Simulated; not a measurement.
# Ni2La3N3B2, r2SCAN +U: a self-consistent calculation at fixed positions

Program: an electronic-structure code (development build), plane waves with its own PAW datasets. The cell matches entry 1510743 of the Crystallography Open Database, at 0.966 times its volume per atom.

## Input

Lengths are in Å, energies in eV and positions fractional. Keys for the starting density, mixing and convergence are left out.

```yaml
crystal:
  lattice:
    - [-1.84360924, 1.84360924, 10.21646195]
    - [1.84360924, -1.84360924, 10.21646195]
    - [1.84360924, 1.84360924, -10.21646195]
  atoms:
    - { symbol: Ni, position: [0.25, 0.75, 0.5] }
    - { symbol: Ni, position: [0.75, 0.25, 0.5] }
    - { symbol: La, position: [0.628, 0.628, 0.0] }
    - { symbol: La, position: [0.372, 0.372, 0.0] }
    - { symbol: "N", position: [0.133, 0.133, 0.0] }
    - { symbol: "N", position: [0.867, 0.867, 0.0] }
    - { symbol: "N", position: [0.5, 0.5, 0.0] }
    - { symbol: La, position: [0.0, 0.0, 0.0] }
    - { symbol: B, position: [0.221, 0.221, 0.0] }
    - { symbol: B, position: [0.779, 0.779, 0.0] }
kpoints:
  mp_grid: { grid: [5, 5, 7], shift: [0.5, 0.5, 0.0] }
magnetization:
  spin_polarized: true
scf:
  occupations: { method: fermi_dirac }
hamiltonian:
  pseudopotentials: { kind: paw }
  xc: r2scan
  hubbard:
    projectors: all-electron-ortho-atomic
    sites: [{ species: Ni, l: d, u_eff: 5.11 }]
basis:
  ecutwfc: 500
```

## Result

- Free energy: -31956.2727 eV per cell, -3195.6273 eV per atom (its zero depends on the PAW datasets)
- Energy extrapolated to zero smearing: -31956.2352 eV per cell
- Valence electrons: 90
- k-points at the start of the run: 54
- Spin: collinear, with every site's spin moment under 0.01 μB

Electrons near each atom are the smooth valence density's integral over a sphere (radii in Å: Ni 1.38, La 1.40, N 1.02, B 1.15). The spheres may overlap, only waves up to 11 Å⁻¹ are summed, and the values aren't ionic charges.

| Atom | Electrons |
|---|---|
| Ni 1 | 18.73 |
| Ni 2 | 18.73 |
| La 3 | 8.30 |
| La 4 | 8.30 |
| N 5 | 4.82 |
| N 6 | 4.82 |
| N 7 | 4.79 |
| La 8 | 8.31 |
| B 9 | 3.24 |
| B 10 | 3.24 |

Long-wave Fourier components of the smooth valence density, as its integral over the cell times exp(-iG·r), in electrons:

| h k l | d, Å | Re | Im |
|---|---|---|---|
| 1 1 -1 | 10.216 | -27.2 | 0.00 |
| 2 2 -2 | 5.108 | 24.3 | 0.00 |
| 0 1 0 | 3.629 | -0.17 | 0.00 |
| 0 1 -1 | 3.629 | -0.17 | 0.00 |
| 1 0 0 | 3.629 | -0.17 | 0.00 |
| 1 0 -1 | 3.629 | -0.17 | 0.00 |
| 3 3 -3 | 3.405 | -18.4 | 0.00 |
| 1 2 -2 | 3.243 | 0.13 | 0.00 |
| 1 2 -1 | 3.243 | 0.13 | 0.00 |
| 2 1 -1 | 3.243 | 0.13 | 0.00 |
| 2 1 -2 | 3.243 | 0.13 | 0.00 |
| 2 3 -2 | 2.738 | 2.86 | 0.00 |
| 3 2 -2 | 2.738 | 2.86 | 0.00 |
| 2 3 -3 | 2.738 | 2.86 | 0.00 |

This state isn't known to be the ground state.
